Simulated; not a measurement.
# Na2V2F4O4, PBE +U: a self-consistent calculation at fixed positions

Program: an electronic-structure code (development build), plane waves with its own PAW datasets. The cell is strained, with displaced atoms. It was generated, and needn't be a real material.

## Input

Lengths are in Å, energies in eV and positions fractional. Keys for the starting density, mixing and convergence are left out.

```yaml
crystal:
  lattice:
    - [6.284848, 0.042077, 0.007246]
    - [0.023606, 3.513191, -0.02536]
    - [-2.451358, -0.0643, 6.714654]
  atoms:
    - { symbol: Na, position: [0.64726, 0.74831, 0.231732] }
    - { symbol: Na, position: [0.331891, 0.23367, 0.768848] }
    - { symbol: V, position: [0.121893, 0.247342, 0.210614] }
    - { symbol: V, position: [0.853431, 0.711586, 0.80543] }
    - { symbol: F, position: [0.614138, 0.746748, 0.864214] }
    - { symbol: F, position: [0.381391, 0.220692, 0.098302] }
    - { symbol: F, position: [0.148882, 0.706792, 0.765039] }
    - { symbol: F, position: [0.858918, 0.260622, 0.243959] }
    - { symbol: O, position: [0.896531, 0.242487, 0.860439] }
    - { symbol: O, position: [0.089733, 0.716054, 0.153886] }
    - { symbol: O, position: [0.722057, 0.752994, 0.558809] }
    - { symbol: O, position: [0.288809, 0.297787, 0.455273] }
kpoints:
  mp_grid: { grid: [3, 5, 3], shift: [0.0, 0.5, 0.0] }
magnetization:
  spin_polarized: false
scf:
  occupations: { method: fermi_dirac, width: 0.0219 }
  lower_state_search: "off"
hamiltonian:
  pseudopotentials: { kind: paw }
  xc: pbe
  hubbard:
    projectors: all-electron-ortho-atomic
    sites: [{ species: V, l: d, u_eff: 4.32 }]
basis:
  ecutwfc: 420
```

## Result

- Free energy: -14300.1417 eV per cell, -1191.6785 eV per atom (its zero depends on the PAW datasets)
- Energy extrapolated to zero smearing: -14300.1417 eV per cell
- Valence electrons: 96
- k-points at the start of the run: 23
- Spin: not polarised

Electrons near each atom are the smooth valence density's integral over a sphere (radii in Å: Na 1.40, V 1.40, F 0.96, O 0.95). The spheres may overlap, only waves up to 11 Å⁻¹ are summed, and the values aren't ionic charges.

| Atom | Electrons |
|---|---|
| Na 1 | 8.45 |
| Na 2 | 8.64 |
| V 3 | 14.25 |
| V 4 | 14.65 |
| F 5 | 6.81 |
| F 6 | 6.71 |
| F 7 | 6.75 |
| F 8 | 6.79 |
| O 9 | 5.83 |
| O 10 | 5.83 |
| O 11 | 5.62 |
| O 12 | 5.58 |

Eigenvalues of the Hubbard occupation matrices (for one spin):

- V 3 3d: 0.22 0.30 0.31 0.33 0.40
- V 4 3d: 0.22 0.30 0.31 0.35 0.39

Long-wave Fourier components of the smooth valence density, as its integral over the cell times exp(-iG·r), in electrons:

| h k l | d, Å | Re | Im |
|---|---|---|---|
| 0 0 1 | 6.717 | 15.4 | 1.05 |
| 1 0 0 | 5.906 | 11.0 | 0.58 |
| 1 0 -1 | 5.455 | 10.3 | 2.48 |
| 1 0 1 | 3.833 | -1.32 | -1.55 |
| 0 1 0 | 3.513 | -4.57 | -0.22 |
| 1 0 -2 | 3.474 | -3.42 | -1.86 |
| 0 0 2 | 3.358 | -33.2 | 1.94 |
| 0 1 -1 | 3.131 | 17.0 | 1.34 |
| 2 0 -1 | 3.125 | 24.4 | 6.63 |
| 0 1 1 | 3.095 | -15.3 | -1.97 |
| 1 1 0 | 3.029 | -28.8 | -2.03 |
| 1 -1 0 | 3.009 | 21.6 | 1.76 |
| 1 1 -1 | 2.979 | 11.2 | 1.06 |
| 2 0 0 | 2.953 | -13.7 | 0.03 |

This state isn't known to be the ground state.
